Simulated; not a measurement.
# ReN3F6La3In, a composed functional: a self-consistent calculation at fixed positions

Program: an electronic-structure code (development build), plane waves with its own PAW datasets. The cell is a stack of two films. It was generated, and needn't be a real material.

## Input

Lengths are in Å, energies in eV and positions fractional. Keys for the starting density, mixing and convergence are left out.

```yaml
crystal:
  lattice:
    - [5.541514, -0.008627, -0.018889]
    - [-0.007593, 4.879181, 0.002245]
    - [-0.036718, 0.004957, 10.815684]
  atoms:
    - { symbol: Re, position: [0.693573, 0.136348, 0.237476] }
    - { symbol: "N", position: [0.180768, 0.848654, 0.089148] }
    - { symbol: "N", position: [0.172343, 0.447544, 0.406988] }
    - { symbol: F, position: [0.688295, 0.372304, 0.40528] }
    - { symbol: F, position: [0.926169, 0.373077, 0.163728] }
    - { symbol: F, position: [0.452113, 0.376846, 0.175674] }
    - { symbol: F, position: [0.915257, 0.899371, 0.327039] }
    - { symbol: F, position: [0.447627, 0.900647, 0.320235] }
    - { symbol: F, position: [0.67549, 0.910658, 0.087918] }
    - { symbol: La, position: [0.658702, 0.998314, 0.621314] }
    - { symbol: La, position: [0.180882, 0.513545, 0.624911] }
    - { symbol: La, position: [0.165158, 0.001783, 0.857719] }
    - { symbol: "N", position: [0.179736, 0.999025, 0.618922] }
    - { symbol: In, position: [0.672202, 0.504064, 0.851953] }
kpoints:
  mp_grid: { grid: [3, 4, 2], shift: [0.0, 0.0, 0.5] }
magnetization:
  spin_polarized: true
scf:
  occupations: { method: cold, width: 0.1728 }
hamiltonian:
  pseudopotentials: { kind: paw }
  xc: { exchange: rpw86, correlation: lda }
basis:
  ecutwfc: 420
```

## Result

- Free energy: -41975.8366 eV per cell, -2998.2740 eV per atom (its zero depends on the PAW datasets)
- Energy extrapolated to zero smearing: -41975.8361 eV per cell
- Valence electrons: 118
- k-points at the start of the run: 12
- Spin: collinear
- Total spin moment of the cell: about 2.4 μB

Electrons near each atom are the smooth valence density's integral over a sphere (radii in Å: Re 1.40, N 1.02, F 0.96, La 1.40, In 1.40). The spheres may overlap, only waves up to 11 Å⁻¹ are summed, and the values aren't ionic charges. The spin moments are the program's own, from other spheres that don't overlap.

| Atom | Electrons | Spin moment, μB |
|---|---|---|
| Re 1 | 13.84 | -0.94 |
| N 2 | 4.21 | 1.99 |
| N 3 | 4.27 | 1.77 |
| F 4 | 6.66 | 0.01 |
| F 5 | 6.69 | -0.04 |
| F 6 | 6.70 | -0.04 |
| F 7 | 6.69 | -0.04 |
| F 8 | 6.67 | -0.03 |
| F 9 | 6.69 | -0.05 |
| La 10 | 8.15 | -0.01 |
| La 11 | 8.39 | 0.03 |
| La 12 | 8.19 | 0.02 |
| N 13 | 4.79 | 0.08 |
| In 14 | 11.44 | -0.02 |

Long-wave Fourier components of the smooth valence density, as its integral over the cell times exp(-iG·r), in electrons:

| h k l | d, Å | Re | Im |
|---|---|---|---|
| 0 0 1 | 10.816 | -2.41 | -16.4 |
| 1 0 0 | 5.541 | -6.61 | 15.3 |
| 0 0 2 | 5.408 | -21.8 | -4.22 |
| 1 0 -1 | 4.945 | -17.3 | 0.18 |
| 1 0 1 | 4.918 | 12.9 | 11.3 |
| 0 1 0 | 4.879 | 9.23 | -8.12 |
| 0 1 1 | 4.449 | -9.37 | -5.58 |
| 0 1 -1 | 4.446 | 9.63 | 9.79 |
| 1 0 -2 | 3.884 | 11.3 | -7.85 |
| 1 0 2 | 3.857 | -1.36 | -11.1 |
| 1 -1 0 | 3.668 | -9.95 | -2.22 |
| 1 1 0 | 3.656 | 9.46 | 4.42 |
| 0 1 2 | 3.624 | -7.79 | 0.79 |
| 0 1 -2 | 3.621 | -2.39 | 14.8 |

This state isn't known to be the ground state.
